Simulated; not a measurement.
# Ag6S4K2, a composed functional: a self-consistent calculation at fixed positions

Program: an electronic-structure code (development build), plane waves with its own PAW datasets. The cell is a known structure type with other elements put in, then strained and with its atoms displaced. It was generated, and needn't be a real material.

## Input

Lengths are in Å, energies in eV and positions fractional. Keys for the starting density, mixing and convergence are left out.

```yaml
crystal:
  lattice:
    - [-0.114285, 4.336313, 0.056784]
    - [8.407638, -2.384098, -0.026704]
    - [3.598439, -0.197381, -8.033525]
  atoms:
    - { symbol: Ag, position: [0.064108, 0.104098, 0.595644] }
    - { symbol: Ag, position: [0.956524, 0.891201, 0.393768] }
    - { symbol: S, position: [0.493181, 0.042881, 0.770275] }
    - { symbol: S, position: [0.432006, 0.948205, 0.232744] }
    - { symbol: Ag, position: [0.523696, 0.159498, 0.371895] }
    - { symbol: Ag, position: [0.430891, 0.820694, 0.632824] }
    - { symbol: Ag, position: [0.62111, 0.377634, 0.574671] }
    - { symbol: Ag, position: [0.296527, 0.628065, 0.444282] }
    - { symbol: S, position: [0.167696, 0.385049, 0.308313] }
    - { symbol: S, position: [0.778924, 0.602816, 0.713358] }
    - { symbol: K, position: [0.069925, 0.272908, 0.934305] }
    - { symbol: K, position: [0.850235, 0.721956, 0.050531] }
kpoints:
  mp_grid: { grid: [4, 3, 3], shift: [0.0, 0.5, 0.5] }
magnetization:
  spin_polarized: false
scf:
  occupations: { method: gaussian, width: 0.0206 }
  lower_state_search: "off"
hamiltonian:
  pseudopotentials: { kind: paw }
  xc: { exchange: { slater: 0.27, rpbe: 0.73 }, correlation: vwn5 }
basis:
  ecutwfc: 420
```

## Result

- Free energy: -52326.8336 eV per cell, -4360.5695 eV per atom (its zero depends on the PAW datasets)
- Energy extrapolated to zero smearing: -52326.8336 eV per cell
- Valence electrons: 156
- k-points at the start of the run: 19
- Spin: not polarised

Electrons near each atom are the smooth valence density's integral over a sphere (radii in Å: Ag 1.40, S 1.32, K 1.40). The spheres may overlap, only waves up to 11 Å⁻¹ are summed, and the values aren't ionic charges.

| Atom | Electrons |
|---|---|
| Ag 1 | 18.15 |
| Ag 2 | 18.14 |
| S 3 | 5.33 |
| S 4 | 5.37 |
| Ag 5 | 18.08 |
| Ag 6 | 18.05 |
| Ag 7 | 18.01 |
| Ag 8 | 18.03 |
| S 9 | 5.21 |
| S 10 | 5.22 |
| K 11 | 7.80 |
| K 12 | 7.80 |

Long-wave Fourier components of the smooth valence density, as its integral over the cell times exp(-iG·r), in electrons:

| h k l | d, Å | Re | Im |
|---|---|---|---|
| 0 0 1 | 8.032 | -72.5 | 2.28 |
| 0 1 0 | 7.618 | 19.3 | 1.84 |
| 0 1 1 | 7.178 | -7.27 | -4.15 |
| 0 1 -1 | 4.660 | -11.3 | 2.72 |
| 0 1 2 | 4.361 | -7.54 | 4.09 |
| 1 -1 0 | 4.207 | 1.14 | -5.84 |
| 0 2 1 | 4.160 | -8.25 | 0.34 |
| 1 0 0 | 4.126 | -11.0 | -8.99 |
| 0 0 2 | 4.016 | 22.2 | 0.15 |
| 1 -1 -1 | 3.958 | 8.09 | 2.94 |
| 0 2 0 | 3.809 | -12.3 | -1.62 |
| 1 0 1 | 3.805 | 13.9 | 6.66 |
| 0 2 2 | 3.589 | 0.95 | -4.37 |
| 1 0 -1 | 3.549 | 18.8 | 14.4 |

This state isn't known to be the ground state.
